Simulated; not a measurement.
# Li8Br4Cl4, a composed functional: a self-consistent calculation at fixed positions

Program: an electronic-structure code (development build), plane waves with its own PAW datasets. The cell is a known structure type with other elements put in, then strained and with its atoms displaced. It was generated, and needn't be a real material.

## Input

Lengths are in Å, energies in eV and positions fractional. Keys for the starting density, mixing and convergence are left out.

```yaml
crystal:
  lattice:
    - [6.36959, 0.043488, 0.0257]
    - [0.043562, 6.555171, -0.068521]
    - [0.033847, -0.090103, 8.625173]
  atoms:
    - { symbol: Li, position: [0.754769, 0.257524, 0.660667] }
    - { symbol: Li, position: [0.268765, 0.746268, 0.660813] }
    - { symbol: Li, position: [0.255581, 0.2401, 0.685998] }
    - { symbol: Li, position: [0.753825, 0.769723, 0.65413] }
    - { symbol: Li, position: [0.243272, 0.740984, 0.173012] }
    - { symbol: Li, position: [0.741788, 0.252359, 0.165675] }
    - { symbol: Li, position: [0.749409, 0.747105, 0.16142] }
    - { symbol: Li, position: [0.233843, 0.246594, 0.166295] }
    - { symbol: Br, position: [0.013417, 0.990302, 0.506693] }
    - { symbol: Br, position: [0.507235, 0.49694, 0.522642] }
    - { symbol: Br, position: [0.496239, 0.493007, 0.00709] }
    - { symbol: Br, position: [0.993038, 0.988432, 0.016451] }
    - { symbol: Cl, position: [0.997341, 0.501486, 0.264033] }
    - { symbol: Cl, position: [0.497544, 0.002192, 0.257795] }
    - { symbol: Cl, position: [0.51378, 0.006204, 0.767635] }
    - { symbol: Cl, position: [0.994273, 0.50021, 0.752973] }
kpoints:
  mp_grid: { grid: [3, 3, 2], shift: [0.0, 0.0, 0.0] }
magnetization:
  spin_polarized: false
scf:
  occupations: { method: fermi_dirac, width: 0.0691 }
  lower_state_search: "off"
hamiltonian:
  pseudopotentials: { kind: paw }
  xc: { exchange: { slater: 0.49, rpw86: 0.51 }, correlation: pbe }
basis:
  ecutwfc: 420
```

## Result

- Free energy: -16841.5938 eV per cell, -1052.5996 eV per atom (its zero depends on the PAW datasets)
- Energy extrapolated to zero smearing: -16841.5938 eV per cell
- Valence electrons: 80
- k-points at the start of the run: 10
- Spin: not polarised

Electrons near each atom are the smooth valence density's integral over a sphere (radii in Å: Li 1.40, Br 1.40, Cl 1.28). The spheres may overlap, only waves up to 11 Å⁻¹ are summed, and the values aren't ionic charges.

| Atom | Electrons |
|---|---|
| Li 1 | 2.73 |
| Li 2 | 2.65 |
| Li 3 | 2.65 |
| Li 4 | 2.72 |
| Li 5 | 2.66 |
| Li 6 | 2.66 |
| Li 7 | 2.68 |
| Li 8 | 2.67 |
| Br 9 | 6.07 |
| Br 10 | 6.09 |
| Br 11 | 6.07 |
| Br 12 | 6.08 |
| Cl 13 | 6.22 |
| Cl 14 | 6.21 |
| Cl 15 | 6.22 |
| Cl 16 | 6.21 |

Long-wave Fourier components of the smooth valence density, as its integral over the cell times exp(-iG·r), in electrons:

| h k l | d, Å | Re | Im |
|---|---|---|---|
| 0 0 1 | 8.623 | -0.07 | 0.17 |
| 0 1 0 | 6.554 | 0.08 | 0.15 |
| 1 0 0 | 6.369 | -0.02 | 0.69 |
| 0 1 -1 | 5.271 | 0.00 | 0.04 |
| 0 1 1 | 5.166 | 0.92 | -1.08 |
| 1 0 1 | 5.143 | -1.17 | -1.03 |
| 1 0 -1 | 5.103 | -0.03 | 1.25 |
| 1 1 0 | 4.599 | -1.78 | 0.96 |
| 1 -1 0 | 4.537 | -1.88 | -1.17 |
| 0 0 2 | 4.312 | -10.2 | -15.5 |
| 1 1 -1 | 4.073 | -0.03 | 1.07 |
| 1 -1 1 | 4.049 | 0.00 | 0.90 |
| 1 1 1 | 4.043 | -0.60 | 1.13 |
| 1 -1 -1 | 3.982 | 0.88 | 0.23 |

This state isn't known to be the ground state.
